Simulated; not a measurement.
# Na2O6Fe4, PBE +U: a self-consistent calculation at fixed positions

Program: an electronic-structure code (development build), plane waves with its own PAW datasets. The cell matches entry 1529899 of the Crystallography Open Database, at 1.048 times its volume per atom.

## Input

Lengths are in Å, energies in eV and positions fractional. Keys for the starting density, mixing and convergence are left out.

```yaml
crystal:
  lattice:
    - [1.54759781, 2.68051864, 0.0]
    - [4.64279343, -2.68051864, 0.0]
    - [0.0, 0.0, 7.90102775]
  atoms:
    - { symbol: Na, position: [0.0, 0.0, 0.5] }
    - { symbol: Na, position: [0.5, 0.5, 0.5] }
    - { symbol: O, position: [0.0, 0.33333, 0.665] }
    - { symbol: O, position: [0.5, 0.83333, 0.665] }
    - { symbol: O, position: [0.0, 0.66667, 0.335] }
    - { symbol: O, position: [0.5, 0.16667, 0.335] }
    - { symbol: O, position: [0.0, 0.0, 0.0] }
    - { symbol: O, position: [0.5, 0.5, 0.0] }
    - { symbol: Fe, position: [0.0, 0.33333, 0.1647], spin: 4.0 }
    - { symbol: Fe, position: [0.5, 0.83333, 0.1647], spin: 4.0 }
    - { symbol: Fe, position: [0.0, 0.66667, 0.8353], spin: -4.0 }
    - { symbol: Fe, position: [0.5, 0.16667, 0.8353], spin: -4.0 }
kpoints:
  mp_grid: { grid: [6, 4, 3], shift: [0.5, 0.0, 0.5] }
magnetization:
  spin_polarized: true
scf:
  occupations: { method: fermi_dirac }
hamiltonian:
  pseudopotentials: { kind: paw }
  xc: pbe
  hubbard:
    projectors: all-electron-ortho-atomic
    sites: [{ species: Fe, l: d, u_eff: 3.85 }]
basis:
  ecutwfc: 420
```

## Result

- Free energy: -24290.9962 eV per cell, -2024.2497 eV per atom (its zero depends on the PAW datasets)
- Energy extrapolated to zero smearing: -24290.9939 eV per cell
- Valence electrons: 118
- k-points at the start of the run: 36 (the crystal's symmetry wasn't imposed)
- Spin: collinear
- Total spin moment of the cell: about 0.0 μB

Electrons near each atom are the smooth valence density's integral over a sphere (radii in Å: Na 1.40, O 0.95, Fe 1.40). The spheres may overlap, only waves up to 11 Å⁻¹ are summed, and the values aren't ionic charges. The spin moments are the program's own, from other spheres that don't overlap.

| Atom | Electrons | Spin moment, μB |
|---|---|---|
| Na 1 | 8.84 | 0.00 |
| Na 2 | 8.84 | 0.00 |
| O 3 | 5.58 | -0.37 |
| O 4 | 5.59 | -0.29 |
| O 5 | 5.59 | 0.29 |
| O 6 | 5.58 | 0.37 |
| O 7 | 5.66 | -0.04 |
| O 8 | 5.66 | 0.04 |
| Fe 9 | 15.05 | 3.87 |
| Fe 10 | 15.21 | 3.47 |
| Fe 11 | 15.21 | -3.47 |
| Fe 12 | 15.05 | -3.87 |

Long-wave Fourier components of the smooth valence density, as its integral over the cell times exp(-iG·r), in electrons:

| h k l | d, Å | Re | Im |
|---|---|---|---|
| 0 0 1 | 7.901 | 13.2 | 0.00 |
| 0 1 0 | 5.361 | 0.00 | 0.23 |
| 0 1 1 | 4.436 | 0.00 | 0.03 |
| 0 1 -1 | 4.436 | 0.00 | 0.21 |
| 0 0 2 | 3.950 | -9.43 | 0.00 |
| 0 1 2 | 3.180 | 0.00 | -0.27 |
| 0 1 -2 | 3.180 | 0.00 | 0.04 |
| 1 0 1 | 2.882 | 0.00 | 0.14 |
| 1 0 -1 | 2.882 | 0.00 | -0.14 |
| 1 -1 0 | 2.680 | -8.29 | 0.00 |
| 0 2 0 | 2.680 | -8.34 | 0.00 |
| 1 1 0 | 2.680 | -8.29 | 0.00 |
| 0 0 3 | 2.634 | -29.8 | 0.00 |
| 1 -1 1 | 2.538 | 7.56 | 0.00 |

This state isn't known to be the ground state.
